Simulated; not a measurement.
# Li2Be2B2N6, PBE: a self-consistent calculation at fixed positions

Program: an electronic-structure code (development build), plane waves with its own PAW datasets. The cell is a known structure type with other elements put in, at an estimated volume. It was generated, and needn't be a real material.

## Input

Lengths are in Å, energies in eV and positions fractional. Keys for the starting density, mixing and convergence are left out.

```yaml
crystal:
  lattice:
    - [4.762353, 0.0, 0.0]
    - [2.337311, 4.220088, 0.0]
    - [1.874026, 1.53571, 5.562997]
  atoms:
    - { symbol: Li, position: [0.7419, 0.1288, 0.1632] }
    - { symbol: Li, position: [0.2581, 0.8712, 0.8368] }
    - { symbol: Be, position: [0.3572, 0.7275, 0.3424] }
    - { symbol: Be, position: [0.6428, 0.2725, 0.6576] }
    - { symbol: B, position: [0.0705, 0.403, 0.2692] }
    - { symbol: B, position: [0.9295, 0.597, 0.7308] }
    - { symbol: "N", position: [0.1246, 0.688, 0.20826] }
    - { symbol: "N", position: [0.8754, 0.312, 0.79174] }
    - { symbol: "N", position: [0.3294, 0.0983, 0.2598] }
    - { symbol: "N", position: [0.6706, 0.9017, 0.7402] }
    - { symbol: "N", position: [0.2565, 0.5768, 0.66029] }
    - { symbol: "N", position: [0.7435, 0.4232, 0.33971] }
kpoints:
  mp_grid: { grid: [5, 5, 3], shift: [0.0, 0.5, 0.5] }
magnetization:
  spin_polarized: false
scf:
  occupations: { method: fermi_dirac }
  lower_state_search: "off"
hamiltonian:
  pseudopotentials: { kind: paw }
  xc: pbe
basis:
  ecutwfc: 420
```

## Result

- Free energy: -3210.6489 eV per cell, -267.5541 eV per atom (its zero depends on the PAW datasets)
- Energy extrapolated to zero smearing: -3210.5065 eV per cell
- Valence electrons: 46
- k-points at the start of the run: 38
- Spin: not polarised

Electrons near each atom are the smooth valence density's integral over a sphere (radii in Å: Li 1.40, Be 1.31, B 1.15, N 1.02). The spheres may overlap, only waves up to 11 Å⁻¹ are summed, and the values aren't ionic charges.

| Atom | Electrons |
|---|---|
| Li 1 | 3.43 |
| Li 2 | 3.43 |
| Be 3 | 3.82 |
| Be 4 | 3.82 |
| B 5 | 4.77 |
| B 6 | 4.77 |
| N 7 | 4.96 |
| N 8 | 4.96 |
| N 9 | 4.97 |
| N 10 | 4.97 |
| N 11 | 4.97 |
| N 12 | 4.97 |

Long-wave Fourier components of the smooth valence density, as its integral over the cell times exp(-iG·r), in electrons:

| h k l | d, Å | Re | Im |
|---|---|---|---|
| 0 0 1 | 5.563 | -2.49 | 0.00 |
| 1 0 0 | 4.113 | 3.39 | 0.00 |
| 0 1 0 | 4.068 | -3.85 | 0.00 |
| 1 1 1 | 3.941 | -0.79 | 0.00 |
| 0 1 1 | 3.801 | 0.94 | 0.00 |
| 1 1 0 | 3.794 | 0.98 | 0.00 |
| 1 0 1 | 3.591 | -2.53 | 0.00 |
| 1 0 -1 | 3.082 | 5.38 | 0.00 |
| 0 1 -1 | 2.933 | 7.17 | 0.00 |
| 1 1 2 | 2.841 | 14.5 | 0.00 |
| 0 0 2 | 2.781 | -18.9 | 0.00 |
| 1 1 -1 | 2.680 | 0.65 | 0.00 |
| 0 1 2 | 2.648 | 3.19 | 0.00 |
| 1 0 2 | 2.495 | -4.87 | 0.00 |

This state isn't known to be the ground state.
